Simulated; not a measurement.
# Cu2S2Fe2O2Br4RhK2, a composed functional: a self-consistent calculation at fixed positions

Program: an electronic-structure code (development build), plane waves with its own PAW datasets. The cell is a stack of two films. It was generated, and needn't be a real material.

## Input

Lengths are in Å, energies in eV and positions fractional. Keys for the starting density, mixing and convergence are left out.

```yaml
crystal:
  lattice:
    - [8.417231, 0.000271, -0.001556]
    - [-0.000131, -4.057147, 9.2e-05]
    - [-0.002051, -0.000251, 11.092148]
  atoms:
    - { symbol: Cu, position: [0.029277, 0.933411, 0.088956] }
    - { symbol: Cu, position: [0.938538, 0.438459, 0.24833] }
    - { symbol: S, position: [0.81161, 0.939736, 0.203981] }
    - { symbol: S, position: [0.152888, 0.431157, 0.138273] }
    - { symbol: Fe, position: [0.520015, 0.431158, 0.081985] }
    - { symbol: Fe, position: [0.44755, 0.916511, 0.254397] }
    - { symbol: O, position: [0.458821, 0.932431, 0.061957] }
    - { symbol: O, position: [0.501748, 0.442311, 0.275109] }
    - { symbol: Br, position: [0.04422, 0.273798, 0.91224] }
    - { symbol: Br, position: [0.586217, 0.275546, 0.914376] }
    - { symbol: Br, position: [0.583434, 0.265176, 0.620205] }
    - { symbol: Br, position: [0.058172, 0.274118, 0.620286] }
    - { symbol: Rh, position: [0.818802, 0.270756, 0.765871] }
    - { symbol: K, position: [0.31685, 0.775418, 0.767628] }
    - { symbol: K, position: [0.824569, 0.772789, 0.454403] }
kpoints:
  mp_grid: { grid: [2, 5, 2], shift: [0.0, 0.0, 0.0] }
magnetization:
  spin_polarized: false
scf:
  occupations: { method: methfessel_paxton, width: 0.0249 }
  lower_state_search: "off"
hamiltonian:
  pseudopotentials: { kind: paw }
  xc:
    exchange: { pbe: { weight: 1.0, kappa: 1.162, mu: 0.2001 } }
    correlation: { pbe: { weight: 1.0, beta: 0.0434 } }
basis:
  ecutwfc: 420
```

## Result

- Free energy: -45769.4795 eV per cell, -3051.2986 eV per atom (its zero depends on the PAW datasets)
- Energy extrapolated to zero smearing: -45769.4792 eV per cell
- Valence electrons: 157
- k-points at the start of the run: 12
- Spin: not polarised

Electrons near each atom are the smooth valence density's integral over a sphere (radii in Å: Cu 1.40, S 1.32, Fe 1.40, O 0.95, Br 1.40, Rh 1.40, K 1.40). The spheres may overlap, only waves up to 11 Å⁻¹ are summed, and the values aren't ionic charges.

| Atom | Electrons |
|---|---|
| Cu 1 | 18.67 |
| Cu 2 | 18.63 |
| S 3 | 5.33 |
| S 4 | 5.32 |
| Fe 5 | 15.78 |
| Fe 6 | 15.19 |
| O 7 | 5.47 |
| O 8 | 5.48 |
| Br 9 | 6.16 |
| Br 10 | 6.41 |
| Br 11 | 6.12 |
| Br 12 | 6.10 |
| Rh 13 | 16.01 |
| K 14 | 7.81 |
| K 15 | 7.86 |

Long-wave Fourier components of the smooth valence density, as its integral over the cell times exp(-iG·r), in electrons:

| h k l | d, Å | Re | Im |
|---|---|---|---|
| 0 0 1 | 11.092 | 34.9 | -31.2 |
| 1 0 0 | 8.417 | 7.30 | 16.4 |
| 1 0 -1 | 6.706 | 2.39 | -10.9 |
| 1 0 1 | 6.704 | -6.12 | -7.14 |
| 0 0 2 | 5.546 | -32.4 | -29.8 |
| 1 0 -2 | 4.632 | 4.71 | -3.63 |
| 1 0 2 | 4.630 | -11.0 | -10.0 |
| 2 0 0 | 4.209 | 50.4 | 18.5 |
| 0 1 0 | 4.057 | -3.09 | -15.9 |
| 2 0 -1 | 3.935 | 18.3 | 33.2 |
| 2 0 1 | 3.934 | 37.8 | -54.0 |
| 0 1 1 | 3.810 | 22.6 | -3.22 |
| 0 1 -1 | 3.810 | -13.6 | -6.67 |
| 0 0 3 | 3.697 | -7.10 | -7.47 |

This state isn't known to be the ground state.
